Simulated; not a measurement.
# HF6Cs2, PBE with spin-orbit coupling: a self-consistent calculation at fixed positions

Program: an electronic-structure code (development build), plane waves with its own PAW datasets. The cell is a known structure type with other elements put in, at an estimated volume. It was generated, and needn't be a real material.

## Input

Lengths are in Å, energies in eV and positions fractional. Keys for the starting density, mixing and convergence are left out.

```yaml
crystal:
  lattice:
    - [6.148507, 0.0, 0.0]
    - [-3.074254, 5.324766, 0.0]
    - [0.0, 0.0, 4.836996]
  atoms:
    - { symbol: H, position: [0.0, 0.0, 0.0] }
    - { symbol: F, position: [0.3027, 0.15135, 0.2165] }
    - { symbol: F, position: [0.84865, 0.15135, 0.2165] }
    - { symbol: F, position: [0.84865, 0.6973, 0.2165] }
    - { symbol: F, position: [0.15135, 0.3027, 0.7835] }
    - { symbol: F, position: [0.15135, 0.84865, 0.7835] }
    - { symbol: F, position: [0.6973, 0.84865, 0.7835] }
    - { symbol: Cs, position: [0.3333, 0.6667, 0.30027] }
    - { symbol: Cs, position: [0.6667, 0.3333, 0.69973] }
kpoints:
  mp_grid: { grid: [4, 4, 4], shift: [0.0, 0.0, 0.0] }
magnetization:
  noncollinear: true
  spin_orbit: true
scf:
  occupations: { method: gaussian, width: 0.1129 }
hamiltonian:
  pseudopotentials: { kind: paw_fr }
  xc: pbe
basis:
  ecutwfc: 420
```

## Result

- Free energy: -16208.8309 eV per cell, -1800.9812 eV per atom (its zero depends on the PAW datasets)
- Energy extrapolated to zero smearing: -16208.7309 eV per cell
- Valence electrons: 61
- k-points at the start of the run: 24
- Spin: spinor wavefunctions, with every site's spin moment under 0.01 μB

Electrons near each atom are the smooth valence density's integral over a sphere (radii in Å: H 0.66, F 0.96, Cs 1.40). The spheres may overlap, only waves up to 11 Å⁻¹ are summed, and the values aren't ionic charges.

| Atom | Electrons |
|---|---|
| H 1 | 0.25 |
| F 2 | 6.47 |
| F 3 | 6.47 |
| F 4 | 6.47 |
| F 5 | 6.47 |
| F 6 | 6.47 |
| F 7 | 6.47 |
| Cs 8 | 6.67 |
| Cs 9 | 6.67 |

Long-wave Fourier components of the smooth valence density, as its integral over the cell times exp(-iG·r), in electrons:

| h k l | d, Å | Re | Im |
|---|---|---|---|
| 1 0 0 | 5.325 | 5.53 | 0.00 |
| 0 1 0 | 5.325 | 5.53 | 0.00 |
| 1 -1 0 | 5.325 | 5.52 | 0.00 |
| 0 0 1 | 4.837 | 5.11 | 0.00 |
| 0 1 1 | 3.580 | 2.56 | 0.00 |
| 0 1 -1 | 3.580 | 4.89 | 0.00 |
| 1 0 1 | 3.580 | 4.89 | 0.00 |
| 1 0 -1 | 3.580 | 2.56 | 0.00 |
| 1 -1 1 | 3.580 | 2.55 | 0.00 |
| 1 -1 -1 | 3.580 | 4.89 | 0.00 |
| 1 1 0 | 3.074 | -3.37 | 0.00 |
| 2 -1 0 | 3.074 | -3.37 | 0.00 |
| 1 -2 0 | 3.074 | -3.37 | 0.00 |
| 2 0 0 | 2.662 | -16.4 | 0.00 |

A later search on this cell and these settings reached a state 56 meV per atom lower, so the state above isn't the ground state.
